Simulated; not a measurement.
# Mo2Cl10, r2SCAN with spin-orbit coupling: a self-consistent calculation at fixed positions

Program: an electronic-structure code (development build), plane waves with its own PAW datasets. The cell is strained, with displaced atoms. It was generated, and needn't be a real material.

## Input

Lengths are in Å, energies in eV and positions fractional. Keys for the starting density, mixing and convergence are left out.

```yaml
crystal:
  lattice:
    - [3.807796, -0.863089, 5.205237]
    - [-2.901723, 8.468972, 0.031801]
    - [-2.831865, -0.853974, 5.20294]
  atoms:
    - { symbol: Mo, position: [0.696803, 0.709416, 0.90564] }
    - { symbol: Mo, position: [0.286897, 0.268578, 0.092275] }
    - { symbol: Cl, position: [0.303691, 0.545235, 0.268094] }
    - { symbol: Cl, position: [0.701902, 0.457807, 0.747186] }
    - { symbol: Cl, position: [0.862992, 0.638563, 0.117614] }
    - { symbol: Cl, position: [0.141888, 0.359228, 0.864378] }
    - { symbol: Cl, position: [0.511373, 0.737337, 0.711151] }
    - { symbol: Cl, position: [0.483254, 0.273003, 0.287116] }
    - { symbol: Cl, position: [0.086061, 0.839922, 0.576782] }
    - { symbol: Cl, position: [0.912154, 0.151436, 0.433697] }
    - { symbol: Cl, position: [0.694031, 0.93521, 0.068156] }
    - { symbol: Cl, position: [0.305156, 0.056165, 0.939092] }
kpoints:
  mp_grid: { grid: [4, 2, 4], shift: [0.5, 0.0, 0.5] }
magnetization:
  noncollinear: true
  spin_orbit: true
scf:
  occupations: { method: gaussian, width: 0.1185 }
hamiltonian:
  pseudopotentials: { kind: paw_fr }
  xc: r2scan
basis:
  ecutwfc: 500
```

## Result

- Free energy: -20766.0139 eV per cell, -1730.5012 eV per atom (its zero depends on the PAW datasets)
- Energy extrapolated to zero smearing: -20765.9570 eV per cell
- Valence electrons: 98
- k-points at the start of the run: 16
- Spin: spinor wavefunctions, with every site's spin moment under 0.01 μB

Electrons near each atom are the smooth valence density's integral over a sphere (radii in Å: Mo 1.40, Cl 1.28). The spheres may overlap, only waves up to 11 Å⁻¹ are summed, and the values aren't ionic charges.

| Atom | Electrons |
|---|---|
| Mo 1 | 13.04 |
| Mo 2 | 13.08 |
| Cl 3 | 6.25 |
| Cl 4 | 6.28 |
| Cl 5 | 6.31 |
| Cl 6 | 6.27 |
| Cl 7 | 6.39 |
| Cl 8 | 6.40 |
| Cl 9 | 6.23 |
| Cl 10 | 6.23 |
| Cl 11 | 6.25 |
| Cl 12 | 6.30 |

Long-wave Fourier components of the smooth valence density, as the integral over the cell of the density times exp(-iG·r), in electrons:

| h k l | d, Å | Re | Im |
|---|---|---|---|
| 0 1 0 | 8.358 | -7.57 | 0.35 |
| 1 -1 0 | 5.578 | 28.3 | -0.32 |
| 1 0 0 | 5.464 | -7.83 | -0.49 |
| 0 0 1 | 5.289 | 23.0 | 0.63 |
| 1 0 1 | 5.207 | -19.8 | 0.44 |
| 0 1 1 | 4.897 | -18.7 | -0.91 |
| 1 -1 1 | 4.773 | 18.9 | -1.91 |
| 0 2 0 | 4.179 | -17.6 | -1.90 |
| 0 1 -1 | 4.137 | 10.9 | 0.76 |
| 1 1 1 | 4.135 | -12.2 | -2.16 |
| 1 -2 0 | 4.102 | -2.70 | 1.36 |
| 1 1 0 | 3.969 | -18.3 | -1.96 |
| 0 2 1 | 3.621 | -10.9 | -1.65 |
| 1 -2 1 | 3.546 | 12.9 | -1.41 |

A later search on this cell and these settings reached a state 49 meV per atom lower, so the state above isn't the ground state.
